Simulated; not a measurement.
# La4Si8Al4, r2SCAN: a self-consistent calculation at fixed positions

Program: an electronic-structure code (development build), plane waves with its own PAW datasets. The cell is a slab in vacuum. It was generated, and needn't be a real material.

## Input

Lengths are in Å, energies in eV and positions fractional. Keys for the starting density, mixing and convergence are left out.

```yaml
crystal:
  lattice:
    - [4.196021, 0.0, 0.0]
    - [0.168393, 11.45092, 0.0]
    - [0.0, 0.0, 18.152649]
  atoms:
    - { symbol: La, position: [0.089609, 0.81585, 0.03786] }
    - { symbol: La, position: [0.555436, 0.823458, 0.239866] }
    - { symbol: La, position: [0.117417, 0.18674, 0.037097] }
    - { symbol: La, position: [0.576297, 0.18083, 0.234071] }
    - { symbol: Si, position: [0.58142, 0.004222, 0.101373] }
    - { symbol: Si, position: [0.076331, 0.995096, 0.29344] }
    - { symbol: Si, position: [0.07544, 0.983586, 0.158632] }
    - { symbol: Si, position: [0.542107, 0.002994, 0.372871] }
    - { symbol: Si, position: [0.597154, 0.64641, 0.108366] }
    - { symbol: Si, position: [0.074092, 0.648284, 0.302919] }
    - { symbol: Si, position: [0.097391, 0.368911, 0.174535] }
    - { symbol: Si, position: [0.594532, 0.36374, 0.376251] }
    - { symbol: Al, position: [0.5666, 0.417895, 0.098042] }
    - { symbol: Al, position: [0.073158, 0.415652, 0.307418] }
    - { symbol: Al, position: [0.058985, 0.594034, 0.164619] }
    - { symbol: Al, position: [0.599753, 0.585539, 0.370878] }
kpoints:
  mp_grid: { grid: [4, 2, 1], shift: [0.5, 0.0, 0.0] }
magnetization:
  spin_polarized: false
scf:
  occupations: { method: fermi_dirac }
  lower_state_search: "off"
hamiltonian:
  pseudopotentials: { kind: paw }
  xc: r2scan
basis:
  ecutwfc: 500
```

## Result

- Free energy: -32332.9312 eV per cell, -2020.8082 eV per atom (its zero depends on the PAW datasets)
- Energy extrapolated to zero smearing: -32332.7713 eV per cell
- Valence electrons: 88
- k-points at the start of the run: 4
- Spin: not polarised

Electrons near each atom are the smooth valence density's integral over a sphere (radii in Å: La 1.40, Si 1.40, Al 1.40). The spheres may overlap, only waves up to 11 Å⁻¹ are summed, and the values aren't ionic charges.

| Atom | Electrons |
|---|---|
| La 1 | 8.20 |
| La 2 | 8.25 |
| La 3 | 8.15 |
| La 4 | 8.17 |
| Si 5 | 3.46 |
| Si 6 | 3.38 |
| Si 7 | 3.60 |
| Si 8 | 2.96 |
| Si 9 | 3.45 |
| Si 10 | 3.34 |
| Si 11 | 3.42 |
| Si 12 | 3.13 |
| Al 13 | 1.94 |
| Al 14 | 2.11 |
| Al 15 | 2.20 |
| Al 16 | 1.93 |

Long-wave Fourier components of the smooth valence density, as its integral over the cell times exp(-iG·r), in electrons:

| h k l | d, Å | Re | Im |
|---|---|---|---|
| 0 0 1 | 18.153 | 25.3 | -59.6 |
| 0 1 0 | 11.451 | 12.8 | 0.66 |
| 0 1 1 | 9.685 | 9.15 | -6.35 |
| 0 1 -1 | 9.685 | 7.59 | 8.45 |
| 0 0 2 | 9.076 | -11.7 | -14.5 |
| 0 1 2 | 7.113 | 0.39 | -5.82 |
| 0 1 -2 | 7.113 | -1.26 | 4.27 |
| 0 0 3 | 6.051 | 9.77 | -3.61 |
| 0 2 0 | 5.726 | -7.99 | 1.20 |
| 0 2 1 | 5.460 | -8.82 | 2.01 |
| 0 2 -1 | 5.460 | -10.6 | -3.67 |
| 0 1 3 | 5.350 | 2.08 | 3.73 |
| 0 1 -3 | 5.350 | 3.03 | -1.68 |
| 0 2 2 | 4.843 | -3.09 | 4.80 |

This state isn't known to be the ground state.
